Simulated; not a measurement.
# La4S8Ni4, r2SCAN: a self-consistent calculation at fixed positions

Program: an electronic-structure code (development build), plane waves with its own PAW datasets. The cell is a known structure type with other elements put in, at an estimated volume. It was generated, and needn't be a real material.

## Input

Lengths are in Å, energies in eV and positions fractional. Keys for the starting density, mixing and convergence are left out.

```yaml
crystal:
  lattice:
    - [6.60699, 0.0, 0.0]
    - [0.0, 7.297576, 0.0]
    - [-1.050045, 0.0, 6.833342]
  atoms:
    - { symbol: La, position: [0.80688, 0.05472, 0.19758] }
    - { symbol: La, position: [0.19312, 0.55472, 0.30242] }
    - { symbol: La, position: [0.19312, 0.94528, 0.80242] }
    - { symbol: La, position: [0.80688, 0.44528, 0.69758] }
    - { symbol: S, position: [0.4147, 0.6184, 0.7194] }
    - { symbol: S, position: [0.5853, 0.1184, 0.7806] }
    - { symbol: S, position: [0.5853, 0.3816, 0.2806] }
    - { symbol: S, position: [0.4147, 0.8816, 0.2194] }
    - { symbol: Ni, position: [0.4112, 0.15223, 0.4342] }
    - { symbol: Ni, position: [0.5888, 0.65223, 0.0658] }
    - { symbol: Ni, position: [0.5888, 0.84777, 0.5658] }
    - { symbol: Ni, position: [0.4112, 0.34777, 0.9342] }
    - { symbol: S, position: [0.0873, 0.2281, 0.5015] }
    - { symbol: S, position: [0.9127, 0.7281, 0.9985] }
    - { symbol: S, position: [0.9127, 0.7719, 0.4985] }
    - { symbol: S, position: [0.0873, 0.2719, 0.0015] }
kpoints:
  mp_grid: { grid: [3, 3, 3], shift: [0.0, 0.0, 0.0] }
magnetization:
  spin_polarized: false
scf:
  occupations: { method: fermi_dirac }
  lower_state_search: "off"
hamiltonian:
  pseudopotentials: { kind: paw }
  xc: r2scan
basis:
  ecutwfc: 500
```

## Result

- Free energy: -55711.0486 eV per cell, -3481.9405 eV per atom (its zero depends on the PAW datasets)
- Energy extrapolated to zero smearing: -55710.7882 eV per cell
- Valence electrons: 164
- k-points at the start of the run: 10
- Spin: not polarised

Electrons near each atom are the smooth valence density's integral over a sphere (radii in Å: La 1.40, S 1.32, Ni 1.38). The spheres may overlap, only waves up to 11 Å⁻¹ are summed, and the values aren't ionic charges.

| Atom | Electrons |
|---|---|
| La 1 | 8.17 |
| La 2 | 8.17 |
| La 3 | 8.17 |
| La 4 | 8.17 |
| S 5 | 5.43 |
| S 6 | 5.43 |
| S 7 | 5.43 |
| S 8 | 5.43 |
| Ni 9 | 17.52 |
| Ni 10 | 17.52 |
| Ni 11 | 17.52 |
| Ni 12 | 17.52 |
| S 13 | 5.48 |
| S 14 | 5.48 |
| S 15 | 5.48 |
| S 16 | 5.48 |

Long-wave Fourier components of the smooth valence density, as its integral over the cell times exp(-iG·r), in electrons:

| h k l | d, Å | Re | Im |
|---|---|---|---|
| 1 0 0 | 6.530 | -45.1 | 0.00 |
| 0 1 1 | 4.988 | -25.1 | 0.00 |
| 0 1 -1 | 4.988 | -25.1 | 0.00 |
| 1 1 0 | 4.866 | -21.9 | 0.00 |
| 1 -1 0 | 4.866 | 21.9 | 0.00 |
| 1 1 -1 | 4.195 | 19.1 | 0.00 |
| 1 -1 -1 | 4.195 | 19.1 | 0.00 |
| 1 1 1 | 3.768 | 31.4 | 0.00 |
| 1 -1 1 | 3.768 | 31.4 | 0.00 |
| 0 2 0 | 3.649 | -16.0 | 0.00 |
| 0 0 2 | 3.417 | 24.7 | 0.00 |
| 2 0 0 | 3.265 | 22.5 | 0.00 |
| 1 0 -2 | 3.236 | -47.2 | 0.00 |
| 0 2 1 | 3.219 | -20.4 | 0.00 |

This state isn't known to be the ground state.
